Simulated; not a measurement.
# Pd2O10Na2Sb2, PBEsol: a self-consistent calculation at fixed positions

Program: an electronic-structure code (development build), plane waves with its own PAW datasets. The cell is a known structure type with other elements put in, at an estimated volume. It was generated, and needn't be a real material.

## Input

Lengths are in Å, energies in eV and positions fractional. Keys for the starting density, mixing and convergence are left out.

```yaml
crystal:
  lattice:
    - [3.311852, 4.378671, 0.0]
    - [3.311852, -4.378671, 0.0]
    - [2.9657, 0.0, -6.465731]
  atoms:
    - { symbol: Pd, position: [0.3138, 0.6862, 0.75] }
    - { symbol: Pd, position: [0.6862, 0.3138, 0.25] }
    - { symbol: O, position: [0.6297, 0.7581, 0.5891] }
    - { symbol: O, position: [0.2419, 0.3703, 0.9109] }
    - { symbol: O, position: [0.3703, 0.2419, 0.4109] }
    - { symbol: O, position: [0.7581, 0.6297, 0.0891] }
    - { symbol: Na, position: [0.3337, 0.6663, 0.25] }
    - { symbol: Na, position: [0.6663, 0.3337, 0.75] }
    - { symbol: Sb, position: [0.0, 0.0, 0.0] }
    - { symbol: Sb, position: [0.0, 0.0, 0.5] }
    - { symbol: O, position: [0.3107, 0.9075, 0.8845] }
    - { symbol: O, position: [0.0925, 0.6893, 0.6155] }
    - { symbol: O, position: [0.6893, 0.0925, 0.1155] }
    - { symbol: O, position: [0.9075, 0.3107, 0.3845] }
    - { symbol: O, position: [0.0772, 0.9228, 0.25] }
    - { symbol: O, position: [0.9228, 0.0772, 0.75] }
kpoints:
  mp_grid: { grid: [4, 4, 3], shift: [0.5, 0.5, 0.5] }
magnetization:
  spin_polarized: false
scf:
  occupations: { method: fermi_dirac }
  lower_state_search: "off"
hamiltonian:
  pseudopotentials: { kind: paw }
  xc: pbesol
basis:
  ecutwfc: 420
```

## Result

- Free energy: -35170.6259 eV per cell, -2198.1641 eV per atom (its zero depends on the PAW datasets)
- Energy extrapolated to zero smearing: -35170.5270 eV per cell
- Valence electrons: 144
- k-points at the start of the run: 16
- Spin: not polarised

Electrons near each atom are the smooth valence density's integral over a sphere (radii in Å: Pd 1.40, O 0.95, Na 1.40, Sb 1.40). The spheres may overlap, only waves up to 11 Å⁻¹ are summed, and the values aren't ionic charges.

| Atom | Electrons |
|---|---|
| Pd 1 | 19.76 |
| Pd 2 | 19.76 |
| O 3 | 5.91 |
| O 4 | 5.91 |
| O 5 | 5.91 |
| O 6 | 5.91 |
| Na 7 | 8.45 |
| Na 8 | 8.45 |
| Sb 9 | 14.45 |
| Sb 10 | 14.45 |
| O 11 | 5.86 |
| O 12 | 5.86 |
| O 13 | 5.86 |
| O 14 | 5.86 |
| O 15 | 5.85 |
| O 16 | 5.85 |

Long-wave Fourier components of the smooth valence density, as its integral over the cell times exp(-iG·r), in electrons:

| h k l | d, Å | Re | Im |
|---|---|---|---|
| 0 1 0 | 4.961 | 11.9 | 0.00 |
| 1 0 0 | 4.961 | 11.9 | 0.00 |
| 0 1 1 | 4.815 | -17.6 | 0.00 |
| 1 0 1 | 4.815 | 17.6 | 0.00 |
| 1 -1 0 | 4.379 | -1.74 | 0.00 |
| 1 -1 1 | 3.626 | -14.4 | 0.00 |
| 1 -1 -1 | 3.626 | 14.4 | 0.00 |
| 0 1 -1 | 3.411 | 19.7 | 0.00 |
| 1 0 -1 | 3.411 | -19.7 | 0.00 |
| 0 1 2 | 3.271 | 42.6 | 0.00 |
| 1 0 2 | 3.271 | 42.6 | 0.00 |
| 0 0 2 | 3.233 | -18.4 | 0.00 |
| 1 1 0 | 3.010 | 52.4 | 0.00 |
| 1 1 2 | 2.882 | -25.7 | 0.00 |

This state isn't known to be the ground state.
